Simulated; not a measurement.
# Ni, HSE06: a self-consistent calculation at fixed positions

Program: an electronic-structure code (development build), plane waves with its own PAW datasets. The cell is a known structure type with other elements put in, at an estimated volume. It was generated, and needn't be a real material.

## Input

Lengths are in Å, energies in eV and positions fractional. Keys for the starting density, mixing and convergence are left out.

```yaml
crystal:
  lattice:
    - [0.0, 1.793832, 1.793832]
    - [1.793832, 0.0, 1.793832]
    - [1.793832, 1.793832, 0.0]
  atoms:
    - { symbol: Ni, position: [0.0, 0.0, 0.0] }
kpoints:
  mp_grid: { grid: [5, 5, 5], shift: [0, 0, 0] }
magnetization:
  spin_polarized: false
scf:
  occupations: { method: cold, width: 0.041 }
hamiltonian:
  pseudopotentials: { kind: paw }
  xc: hse06
basis:
  ecutwfc: 420
```

## Result

The hybrid ran on the mesh above. Its free energy and density were then corrected to a 8×8×8 mesh, by adding the change that a PBE run showed between the two meshes.

- Free energy: -5837.2131 eV per cell, -5837.2131 eV per atom (its zero depends on the PAW datasets)
- Valence electrons: 18
- k-points at the start of the run: 10
- Spin: not polarised

Electrons near each atom are the smooth valence density's integral over a sphere (radii in Å: Ni 1.38). The spheres may overlap, only waves up to 11 Å⁻¹ are summed, and the values aren't ionic charges.

| Atom | Electrons |
|---|---|
| Ni 1 | 17.76 |

Long-wave Fourier components of the smooth valence density, as its integral over the cell times exp(-iG·r), in electrons:

| h k l | d, Å | Re | Im |
|---|---|---|---|
| 0 1 0 | 2.071 | 10.8 | 0.00 |
| 1 0 0 | 2.071 | 10.8 | 0.00 |
| 0 0 1 | 2.071 | 10.8 | 0.00 |
| 1 1 1 | 2.071 | 10.8 | 0.00 |
| 0 1 1 | 1.794 | 9.55 | 0.00 |
| 1 0 1 | 1.794 | 9.55 | 0.00 |
| 1 1 0 | 1.794 | 9.55 | 0.00 |
| 1 -1 0 | 1.268 | 6.21 | 0.00 |
| 0 1 -1 | 1.268 | 6.21 | 0.00 |
| 1 0 -1 | 1.268 | 6.21 | 0.00 |
| 1 1 2 | 1.268 | 6.21 | 0.00 |
| 1 2 1 | 1.268 | 6.21 | 0.00 |
| 2 1 1 | 1.268 | 6.21 | 0.00 |
| 1 -1 1 | 1.082 | 4.62 | 0.00 |

A later search on this cell and these settings reached a state 61 meV per atom lower, so the state above isn't the ground state.
